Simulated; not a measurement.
# DyB6, PBE: a self-consistent calculation at fixed positions

Program: an electronic-structure code (development build), plane waves with its own PAW datasets. The cell is a known structure type with other elements put in, then strained and with its atoms displaced. It was generated, and needn't be a real material.

## Input

Lengths are in Å, energies in eV and positions fractional. Keys for the starting density, mixing and convergence are left out.

```yaml
crystal:
  lattice:
    - [4.184908, -0.00169, -0.025592]
    - [-0.00169, 4.223379, 1.3e-05]
    - [-0.025592, 1.3e-05, 4.222224]
  atoms:
    - { symbol: Dy, position: [0.479753, 0.531621, 0.517276] }
    - { symbol: B, position: [0.008494, 0.034443, 0.273395] }
    - { symbol: B, position: [0.004438, 0.010769, 0.734996] }
    - { symbol: B, position: [0.292993, 0.972198, 0.003849] }
    - { symbol: B, position: [0.756377, 0.009674, 0.967853] }
    - { symbol: B, position: [0.986861, 0.326023, 0.997753] }
    - { symbol: B, position: [0.001563, 0.755768, 0.002315] }
kpoints:
  mp_grid: { grid: [4, 4, 4], shift: [0.5, 0.0, 0.0] }
magnetization:
  spin_polarized: false
scf:
  occupations: { method: fermi_dirac }
  lower_state_search: "off"
hamiltonian:
  pseudopotentials: { kind: paw }
  xc: pbe
basis:
  ecutwfc: 420
```

## Result

- Free energy: -11537.1248 eV per cell, -1648.1607 eV per atom (its zero depends on the PAW datasets)
- Energy extrapolated to zero smearing: -11536.7187 eV per cell
- Valence electrons: 38
- k-points at the start of the run: 32
- Spin: not polarised

Electrons near each atom are the smooth valence density's integral over a sphere (radii in Å: Dy 1.40, B 1.15). The spheres may overlap, only waves up to 11 Å⁻¹ are summed, and the values aren't ionic charges.

| Atom | Electrons |
|---|---|
| Dy 1 | 17.78 |
| B 2 | 3.63 |
| B 3 | 4.00 |
| B 4 | 3.62 |
| B 5 | 4.15 |
| B 6 | 3.43 |
| B 7 | 4.22 |

Long-wave Fourier components of the smooth valence density, as its integral over the cell times exp(-iG·r), in electrons:

| h k l | d, Å | Re | Im |
|---|---|---|---|
| 0 1 0 | 4.223 | -7.63 | 2.95 |
| 0 0 1 | 4.222 | -7.45 | 2.08 |
| 1 0 0 | 4.185 | -7.36 | -1.89 |
| 1 0 -1 | 2.990 | 14.9 | 3.12 |
| 0 1 -1 | 2.986 | 14.7 | -1.01 |
| 0 1 1 | 2.986 | 13.8 | -3.04 |
| 1 -1 0 | 2.974 | 13.5 | 4.27 |
| 1 1 0 | 2.971 | 14.9 | -1.22 |
| 1 0 1 | 2.954 | 14.4 | 0.47 |
| 1 -1 -1 | 2.441 | -10.8 | -4.71 |
| 1 1 -1 | 2.440 | -10.9 | -0.28 |
| 1 -1 1 | 2.421 | -11.7 | -2.38 |
| 1 1 1 | 2.420 | -11.4 | 2.22 |
| 0 2 0 | 2.112 | 10.1 | -3.15 |

This state isn't known to be the ground state.
